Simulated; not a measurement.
# ReF6Rb2, r2SCAN: a self-consistent calculation at fixed positions

Program: an electronic-structure code (development build), plane waves with its own PAW datasets. The cell matches entry 2242481 of the Crystallography Open Database, at 1.048 times its volume per atom.

## Input

Lengths are in Å, energies in eV and positions fractional. Keys for the starting density, mixing and convergence are left out.

```yaml
crystal:
  lattice:
    - [6.08594671, 0.0, 0.0]
    - [-3.04297336, 5.27058056, 0.0]
    - [0.0, 0.0, 4.7911876]
  atoms:
    - { symbol: Re, position: [0.0, 0.0, 0.0] }
    - { symbol: F, position: [0.3151, 0.1576, 0.2231] }
    - { symbol: F, position: [0.8424, 0.1575, 0.2231] }
    - { symbol: F, position: [0.8425, 0.6849, 0.2231] }
    - { symbol: F, position: [0.1576, 0.3151, 0.7769] }
    - { symbol: F, position: [0.1575, 0.8424, 0.7769] }
    - { symbol: F, position: [0.6849, 0.8425, 0.7769] }
    - { symbol: Rb, position: [0.3333, 0.6667, 0.2971] }
    - { symbol: Rb, position: [0.6667, 0.3333, 0.7029] }
kpoints:
  mp_grid: { grid: [4, 4, 4], shift: [0.0, 0.0, 0.5] }
magnetization:
  spin_polarized: false
scf:
  occupations: { method: gaussian, width: 0.0717 }
  lower_state_search: "off"
hamiltonian:
  pseudopotentials: { kind: paw }
  xc: r2scan
basis:
  ecutwfc: 500
```

## Result

- Free energy: -22301.0204 eV per cell, -2477.8912 eV per atom (its zero depends on the PAW datasets)
- Energy extrapolated to zero smearing: -22300.9742 eV per cell
- Valence electrons: 75
- k-points at the start of the run: 20
- Spin: not polarised

Electrons near each atom are the smooth valence density's integral over a sphere (radii in Å: Re 1.40, F 0.96, Rb 1.40). The spheres may overlap, only waves up to 11 Å⁻¹ are summed, and the values aren't ionic charges.

| Atom | Electrons |
|---|---|
| Re 1 | 14.00 |
| F 2 | 6.74 |
| F 3 | 6.74 |
| F 4 | 6.74 |
| F 5 | 6.74 |
| F 6 | 6.74 |
| F 7 | 6.74 |
| Rb 8 | 7.45 |
| Rb 9 | 7.45 |

Long-wave Fourier components of the smooth valence density, as its integral over the cell times exp(-iG·r), in electrons:

| h k l | d, Å | Re | Im |
|---|---|---|---|
| 1 -1 0 | 5.271 | 14.3 | 0.00 |
| 1 0 0 | 5.271 | 14.3 | 0.00 |
| 0 1 0 | 5.271 | 14.3 | 0.00 |
| 0 0 1 | 4.791 | 14.0 | 0.00 |
| 1 -1 1 | 3.545 | 11.6 | 0.00 |
| 1 -1 -1 | 3.545 | 12.6 | 0.00 |
| 0 1 1 | 3.545 | 11.6 | 0.00 |
| 0 1 -1 | 3.545 | 12.6 | 0.00 |
| 1 0 1 | 3.545 | 12.6 | 0.00 |
| 1 0 -1 | 3.545 | 11.6 | 0.00 |
| 2 -1 0 | 3.043 | 5.92 | -0.01 |
| 1 -2 0 | 3.043 | 5.92 | 0.01 |
| 1 1 0 | 3.043 | 5.92 | 0.01 |
| 2 -2 0 | 2.635 | -11.5 | 0.00 |

This state isn't known to be the ground state.
